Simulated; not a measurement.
# ScC2Ru3, PBE: a self-consistent calculation at fixed positions

Program: an electronic-structure code (development build), plane waves with its own PAW datasets. The cell is a crystal's, with a point defect. It was generated, and needn't be a real material.

## Input

Lengths are in Å, energies in eV and positions fractional. Keys for the starting density, mixing and convergence are left out.

```yaml
crystal:
  lattice:
    - [5.482973, 0.014875, 0.016323]
    - [-2.728604, 4.709855, -0.034264]
    - [0.009018, -0.016651, 3.021409]
  atoms:
    - { symbol: Sc, position: [0.982201, 0.000347, 0.969941] }
    - { symbol: C, position: [0.316574, 0.684025, 0.974886] }
    - { symbol: C, position: [0.632764, 0.33241, 0.014446] }
    - { symbol: Ru, position: [0.493181, 0.963898, 0.436398] }
    - { symbol: Ru, position: [0.548245, 0.524473, 0.499844] }
    - { symbol: Ru, position: [0.001752, 0.513996, 0.535154] }
kpoints:
  mp_grid: { grid: [4, 4, 6], shift: [0.0, 0.5, 0.5] }
magnetization:
  spin_polarized: false
scf:
  occupations: { method: fermi_dirac }
  lower_state_search: "off"
hamiltonian:
  pseudopotentials: { kind: paw }
  xc: pbe
basis:
  ecutwfc: 420
```

## Result

- Free energy: -20272.8386 eV per cell, -3378.8064 eV per atom (its zero depends on the PAW datasets)
- Energy extrapolated to zero smearing: -20272.7819 eV per cell
- Valence electrons: 67
- k-points at the start of the run: 48
- Spin: not polarised

Electrons near each atom are the smooth valence density's integral over a sphere (radii in Å: Sc 1.40, C 1.06, Ru 1.40). The spheres may overlap, only waves up to 11 Å⁻¹ are summed, and the values aren't ionic charges.

| Atom | Electrons |
|---|---|
| Sc 1 | 9.50 |
| C 2 | 3.97 |
| C 3 | 3.85 |
| Ru 4 | 15.64 |
| Ru 5 | 15.61 |
| Ru 6 | 15.48 |

Long-wave Fourier components of the smooth valence density, as its integral over the cell times exp(-iG·r), in electrons:

| h k l | d, Å | Re | Im |
|---|---|---|---|
| 1 0 0 | 4.752 | -7.26 | 3.59 |
| 1 -1 0 | 4.729 | -7.45 | -0.26 |
| 0 1 0 | 4.717 | -7.38 | 6.18 |
| 0 0 1 | 3.021 | -17.4 | -0.32 |
| 2 -1 0 | 2.741 | 1.34 | 4.97 |
| 1 1 0 | 2.734 | 0.31 | -4.23 |
| 1 -2 0 | 2.721 | 1.32 | 6.72 |
| 1 -1 1 | 2.558 | 10.9 | 2.87 |
| 0 1 -1 | 2.557 | 12.2 | 0.34 |
| 1 0 -1 | 2.550 | 10.4 | -7.80 |
| 1 0 1 | 2.549 | 10.7 | 4.29 |
| 1 -1 -1 | 2.534 | 10.3 | -1.53 |
| 0 1 1 | 2.531 | 12.3 | -7.47 |
| 2 0 0 | 2.376 | 24.5 | -3.04 |

This state isn't known to be the ground state.
